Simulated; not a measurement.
# Mn2N2, a composed functional: a self-consistent calculation at fixed positions

Program: an electronic-structure code (development build), plane waves with its own PAW datasets. The cell is a known structure type with other elements put in, at an estimated volume. It was generated, and needn't be a real material.

## Input

Lengths are in Å, energies in eV and positions fractional. Keys for the starting density, mixing and convergence are left out.

```yaml
crystal:
  lattice:
    - [0.0, 2.291168, 2.291168]
    - [2.291168, 0.0, 2.291168]
    - [4.582336, 4.582336, 0.0]
  atoms:
    - { symbol: Mn, position: [0.0, 0.0, 0.0], spin: 4.5 }
    - { symbol: Mn, position: [0.0, 0.0, 0.5], spin: -4.5 }
    - { symbol: "N", position: [0.5, 0.5, 0.25], spin: 0.0 }
    - { symbol: "N", position: [0.5, 0.5, 0.75], spin: 0.0 }
kpoints:
  mp_grid: { grid: [7, 7, 4], shift: [0.5, 0.5, 0.0] }
magnetization:
  spin_polarized: true
scf:
  occupations: { method: methfessel_paxton, width: 0.0102 }
hamiltonian:
  pseudopotentials: { kind: paw }
  xc: { exchange: rpbe, correlation: vwn5 }
basis:
  ecutwfc: 420
```

## Result

- Free energy: -8644.6485 eV per cell, -2161.1621 eV per atom (its zero depends on the PAW datasets)
- Energy extrapolated to zero smearing: -8644.6485 eV per cell
- Valence electrons: 40
- k-points at the start of the run: 60
- Spin: collinear
- Total spin moment of the cell: about -7.8 μB

Electrons near each atom are the smooth valence density's integral over a sphere (radii in Å: Mn 1.40, N 1.02). The spheres may overlap, only waves up to 11 Å⁻¹ are summed, and the values aren't ionic charges. The spin moments are the program's own, from other spheres that don't overlap.

| Atom | Electrons | Spin moment, μB |
|---|---|---|
| Mn 1 | 14.06 | -3.68 |
| Mn 2 | 14.06 | -3.68 |
| N 3 | 4.73 | 0.09 |
| N 4 | 4.73 | 0.09 |

Long-wave Fourier components of the smooth valence density, as its integral over the cell times exp(-iG·r), in electrons:

| h k l | d, Å | Re | Im |
|---|---|---|---|
| 0 0 2 | 2.646 | 12.9 | 0.00 |
| 0 1 0 | 2.646 | 12.9 | 0.00 |
| 1 0 0 | 2.646 | 12.9 | 0.00 |
| 1 1 2 | 2.646 | 12.9 | 0.00 |
| 0 1 2 | 2.291 | 22.2 | 0.00 |
| 1 0 2 | 2.291 | 22.2 | 0.00 |
| 1 1 0 | 2.291 | 22.2 | 0.00 |
| 0 1 -2 | 1.620 | 14.3 | 0.00 |
| 1 0 -2 | 1.620 | 14.3 | 0.00 |
| 1 1 4 | 1.620 | 14.3 | 0.00 |
| 1 2 2 | 1.620 | 14.3 | 0.00 |
| 1 -1 0 | 1.620 | 14.3 | 0.00 |
| 2 1 2 | 1.620 | 14.3 | 0.00 |
| 0 1 4 | 1.382 | 7.71 | 0.00 |

This state isn't known to be the ground state.
